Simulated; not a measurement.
# CdSnNa2S4, r2SCAN: a self-consistent calculation at fixed positions

Program: an electronic-structure code (development build), plane waves with its own PAW datasets. The cell matches entry 7011307 of the Crystallography Open Database, at 1.039 times its volume per atom.

## Input

Lengths are in Å, energies in eV and positions fractional. Keys for the starting density, mixing and convergence are left out.

```yaml
crystal:
  lattice:
    - [4.70099147, 4.77138986, 0.0]
    - [4.70099147, -4.77138986, 0.0]
    - [4.70818325, 0.0, -4.73621092]
  atoms:
    - { symbol: Cd, position: [0.0054, 0.9946, 0.5] }
    - { symbol: Sn, position: [0.25505, 0.74495, 0.0] }
    - { symbol: Na, position: [0.7966, 0.2034, 0.0] }
    - { symbol: Na, position: [0.5373, 0.4627, 0.5] }
    - { symbol: S, position: [0.6156, 0.8502, 0.9741] }
    - { symbol: S, position: [0.1498, 0.3844, 0.0259] }
    - { symbol: S, position: [0.3335, 0.0803, 0.5618] }
    - { symbol: S, position: [0.9197, 0.6665, 0.4382] }
kpoints:
  mp_grid: { grid: [4, 4, 4], shift: [0.0, 0.0, 0.5] }
magnetization:
  spin_polarized: false
scf:
  occupations: { method: cold, width: 0.1812 }
  lower_state_search: "off"
hamiltonian:
  pseudopotentials: { kind: paw }
  xc: r2scan
basis:
  ecutwfc: 500
```

## Result

- Free energy: -20914.7901 eV per cell, -2614.3488 eV per atom (its zero depends on the PAW datasets)
- Energy extrapolated to zero smearing: -20914.7901 eV per cell
- Valence electrons: 76
- k-points at the start of the run: 20
- Spin: not polarised

Electrons near each atom are the smooth valence density's integral over a sphere (radii in Å: Cd 1.40, Sn 1.40, Na 1.40, S 1.32). The spheres may overlap, only waves up to 11 Å⁻¹ are summed, and the values aren't ionic charges.

| Atom | Electrons |
|---|---|
| Cd 1 | 18.73 |
| Sn 2 | 12.33 |
| Na 3 | 8.18 |
| Na 4 | 8.30 |
| S 5 | 5.36 |
| S 6 | 5.36 |
| S 7 | 5.36 |
| S 8 | 5.36 |

Long-wave Fourier components of the smooth valence density, as its integral over the cell times exp(-iG·r), in electrons:

| h k l | d, Å | Re | Im |
|---|---|---|---|
| 0 1 1 | 5.471 | -8.83 | 7.57 |
| 1 0 1 | 5.471 | -8.83 | -7.57 |
| 0 1 0 | 5.466 | 12.6 | 5.08 |
| 1 0 0 | 5.466 | 12.6 | -5.08 |
| 1 -1 0 | 4.771 | 7.04 | 0.28 |
| 0 0 1 | 4.736 | -5.48 | 0.00 |
| 1 1 1 | 4.701 | -5.52 | 0.00 |
| 1 -1 -1 | 3.361 | -34.4 | 20.6 |
| 1 -1 1 | 3.361 | -34.4 | 20.6 |
| 0 2 1 | 3.349 | -35.7 | 3.64 |
| 2 0 1 | 3.349 | -35.7 | -3.64 |
| 1 1 2 | 3.339 | 25.4 | 0.00 |
| 1 1 0 | 3.334 | 25.3 | 0.00 |
| 1 -2 -1 | 2.872 | -11.9 | -0.89 |

This state isn't known to be the ground state.
